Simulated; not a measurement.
# O8Sm2Bi2, r2SCAN: a self-consistent calculation at fixed positions

Program: an electronic-structure code (development build), plane waves with its own PAW datasets. The cell is a known structure type with other elements put in, at an estimated volume. It was generated, and needn't be a real material.

## Input

Lengths are in Å, energies in eV and positions fractional. Keys for the starting density, mixing and convergence are left out.

```yaml
crystal:
  lattice:
    - [4.101623, 0.0, 0.0]
    - [2.050812, -7.967128, 0.0]
    - [0.0, 0.0, -5.912577]
  atoms:
    - { symbol: O, position: [0.188, 0.624, 0.515] }
    - { symbol: O, position: [0.812, 0.376, 0.015] }
    - { symbol: O, position: [0.812, 0.376, 0.485] }
    - { symbol: O, position: [0.188, 0.624, 0.985] }
    - { symbol: Sm, position: [0.0839, 0.8322, 0.75] }
    - { symbol: Sm, position: [0.9161, 0.1678, 0.25] }
    - { symbol: Bi, position: [0.312, 0.376, 0.75] }
    - { symbol: Bi, position: [0.688, 0.624, 0.25] }
    - { symbol: O, position: [0.591, 0.818, 0.75] }
    - { symbol: O, position: [0.409, 0.182, 0.25] }
    - { symbol: O, position: [0.0, 0.0, 0.0] }
    - { symbol: O, position: [0.0, 0.0, 0.5] }
kpoints:
  mp_grid: { grid: [5, 3, 3], shift: [0.5, 0.5, 0.0] }
magnetization:
  spin_polarized: false
scf:
  occupations: { method: fermi_dirac }
  lower_state_search: standard
hamiltonian:
  pseudopotentials: { kind: paw }
  xc: r2scan
basis:
  ecutwfc: 500
```

## Result

- Free energy: -45877.7381 eV per cell, -3823.1448 eV per atom (its zero depends on the PAW datasets)
- Energy extrapolated to zero smearing: -45877.5812 eV per cell
- Valence electrons: 110
- k-points at the start of the run: 16
- Spin: not polarised

Electrons near each atom are the smooth valence density's integral over a sphere (radii in Å: O 0.95, Sm 1.40, Bi 1.40). The spheres may overlap, only waves up to 11 Å⁻¹ are summed, and the values aren't ionic charges.

| Atom | Electrons |
|---|---|
| O 1 | 5.61 |
| O 2 | 5.61 |
| O 3 | 5.61 |
| O 4 | 5.61 |
| Sm 5 | 14.51 |
| Sm 6 | 14.51 |
| Bi 7 | 12.38 |
| Bi 8 | 12.38 |
| O 9 | 5.66 |
| O 10 | 5.66 |
| O 11 | 5.72 |
| O 12 | 5.72 |

Long-wave Fourier components of the smooth valence density, as its integral over the cell times exp(-iG·r), in electrons:

| h k l | d, Å | Re | Im |
|---|---|---|---|
| 0 1 0 | 7.967 | -4.82 | 0.00 |
| 0 1 1 | 4.748 | -16.7 | 0.00 |
| 0 1 -1 | 4.748 | 16.7 | 0.00 |
| 0 2 0 | 3.984 | -6.95 | 0.00 |
| 1 0 0 | 3.972 | 20.5 | 0.00 |
| 1 1 0 | 3.972 | 20.5 | 0.00 |
| 0 2 1 | 3.304 | -38.5 | 0.00 |
| 0 2 -1 | 3.304 | 38.5 | 0.00 |
| 1 0 1 | 3.297 | 21.6 | 0.00 |
| 1 0 -1 | 3.297 | -21.6 | 0.00 |
| 1 1 1 | 3.297 | -21.6 | 0.00 |
| 1 1 -1 | 3.297 | 21.6 | 0.00 |
| 1 -1 0 | 3.246 | 8.64 | 0.00 |
| 1 2 0 | 3.246 | 8.64 | 0.00 |

This state isn't known to be the ground state.
